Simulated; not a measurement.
# ZnLi2Sb2, PBE: a self-consistent calculation at fixed positions

Program: an electronic-structure code (development build), plane waves with its own PAW datasets. The cell is a known structure type with other elements put in, then strained and with its atoms displaced. It was generated, and needn't be a real material.

## Input

Lengths are in Å, energies in eV and positions fractional. Keys for the starting density, mixing and convergence are left out.

```yaml
crystal:
  lattice:
    - [-2.035092, 3.447919, 4.243467]
    - [3.914175, -0.040875, -0.043941]
    - [1.969662, 3.172123, -4.06104]
  atoms:
    - { symbol: Zn, position: [0.995622, 0.012339, 0.97964] }
    - { symbol: Li, position: [0.711939, 0.223944, 0.258155] }
    - { symbol: Li, position: [0.267449, 0.763568, 0.722652] }
    - { symbol: Sb, position: [0.685012, 0.518533, 0.70505] }
    - { symbol: Sb, position: [0.316043, 0.500071, 0.296902] }
kpoints:
  mp_grid: { grid: [4, 5, 4], shift: [0.0, 0.0, 0.0] }
magnetization:
  spin_polarized: false
scf:
  occupations: { method: methfessel_paxton, width: 0.0241 }
  lower_state_search: "off"
hamiltonian:
  pseudopotentials: { kind: paw }
  xc: pbe
basis:
  ecutwfc: 420
```

## Result

- Free energy: -16697.8285 eV per cell, -3339.5657 eV per atom (its zero depends on the PAW datasets)
- Energy extrapolated to zero smearing: -16697.8285 eV per cell
- Valence electrons: 48
- k-points at the start of the run: 42
- Spin: not polarised

Electrons near each atom are the smooth valence density's integral over a sphere (radii in Å: Zn 1.40, Li 1.40, Sb 1.40). The spheres may overlap, only waves up to 11 Å⁻¹ are summed, and the values aren't ionic charges.

| Atom | Electrons |
|---|---|
| Zn 1 | 11.14 |
| Li 2 | 2.61 |
| Li 3 | 2.60 |
| Sb 4 | 13.25 |
| Sb 5 | 13.22 |

Long-wave Fourier components of the smooth valence density, as its integral over the cell times exp(-iG·r), in electrons:

| h k l | d, Å | Re | Im |
|---|---|---|---|
| 1 0 0 | 5.305 | -0.24 | 0.26 |
| 0 0 1 | 5.024 | 2.87 | 1.33 |
| 1 0 -1 | 4.125 | 27.4 | -0.94 |
| 1 -1 -1 | 3.565 | -10.1 | -1.46 |
| 0 1 0 | 3.506 | -10.4 | 0.49 |
| 1 -1 0 | 3.396 | 13.8 | 1.32 |
| 0 1 1 | 3.339 | 9.39 | -0.23 |
| 1 0 1 | 3.306 | -2.29 | 2.01 |
| 2 -1 -1 | 2.685 | 20.1 | 0.65 |
| 2 0 0 | 2.652 | -6.09 | 0.08 |
| 1 1 0 | 2.608 | 16.3 | -0.39 |
| 2 0 -1 | 2.591 | 1.35 | -0.45 |
| 1 -1 -2 | 2.583 | 12.5 | -1.35 |
| 0 1 -1 | 2.563 | 15.9 | -1.90 |

This state isn't known to be the ground state.
